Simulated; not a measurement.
# Ti2Cl2O2, B3LYP: a self-consistent calculation at fixed positions

Program: an electronic-structure code (development build), plane waves with its own PAW datasets. The cell is a crystal's, with a point defect. It was generated, and needn't be a real material.

## Input

Lengths are in Å, energies in eV and positions fractional. Keys for the starting density, mixing and convergence are left out.

```yaml
crystal:
  lattice:
    - [3.658473, 0.077524, 0.011134]
    - [0.069138, 3.28623, -0.006638]
    - [0.023591, -0.01577, 8.190245]
  atoms:
    - { symbol: Ti, position: [0.020762, 0.467919, 0.083347], spin: 1.0 }
    - { symbol: Cl, position: [0.453605, 0.024077, 0.911419], spin: 0.0 }
    - { symbol: Cl, position: [0.972488, 0.985962, 0.333001], spin: 0.0 }
    - { symbol: Ti, position: [0.52794, 0.503902, 0.665954], spin: -1.0 }
    - { symbol: O, position: [0.015174, 0.029268, 0.935237], spin: 0.0 }
    - { symbol: O, position: [0.493868, 0.512834, 0.056636], spin: 0.0 }
kpoints:
  mp_grid: { grid: [5, 6, 3], shift: [0, 0, 0] }
magnetization:
  spin_polarized: true
scf:
  occupations: { method: cold, width: 0.0924 }
hamiltonian:
  pseudopotentials: { kind: paw }
  xc: b3lyp
total_charge: -1
basis:
  ecutwfc: 420
```

## Result

- Free energy: -8304.9749 eV per cell, -1384.1625 eV per atom (its zero depends on the PAW datasets)
- Energy extrapolated to zero smearing: -8304.9751 eV per cell
- Valence electrons: 51
- k-points at the start of the run: 46
- Spin: collinear
- Total spin moment of the cell: about -1.0 μB

Electrons near each atom are the smooth valence density's integral over a sphere (radii in Å: Ti 1.40, Cl 1.28, O 0.95). The spheres may overlap, only waves up to 11 Å⁻¹ are summed, and the values aren't ionic charges. The spin moments are the program's own, from other spheres that don't overlap.

| Atom | Electrons | Spin moment, μB |
|---|---|---|
| Ti 1 | 12.18 | 0.65 |
| Cl 2 | 7.21 | 0.05 |
| Cl 3 | 6.33 | 0.00 |
| Ti 4 | 10.68 | -1.59 |
| O 5 | 5.99 | 0.06 |
| O 6 | 5.98 | -0.04 |

Long-wave Fourier components of the smooth valence density, as its integral over the cell times exp(-iG·r), in electrons:

| h k l | d, Å | Re | Im |
|---|---|---|---|
| 0 0 1 | 8.190 | 16.9 | 2.13 |
| 0 0 2 | 4.095 | 6.88 | -6.71 |
| 1 0 0 | 3.656 | 0.23 | -0.78 |
| 1 0 1 | 3.346 | 4.75 | -16.0 |
| 1 0 -1 | 3.331 | 5.53 | 9.17 |
| 0 1 0 | 3.284 | -7.80 | -2.05 |
| 0 1 -1 | 3.053 | -1.86 | -1.63 |
| 0 1 1 | 3.044 | -1.61 | -3.12 |
| 1 0 2 | 2.736 | 4.40 | 3.66 |
| 0 0 3 | 2.730 | 13.2 | -3.60 |
| 1 0 -2 | 2.719 | 3.00 | -7.77 |
| 0 1 -2 | 2.567 | -0.53 | -22.5 |
| 0 1 2 | 2.557 | -0.64 | 19.9 |
| 1 1 0 | 2.496 | 7.52 | -2.54 |

This state isn't known to be the ground state. A hybrid can settle in a wrong state on a partly filled d or f shell, so these values are doubtful.
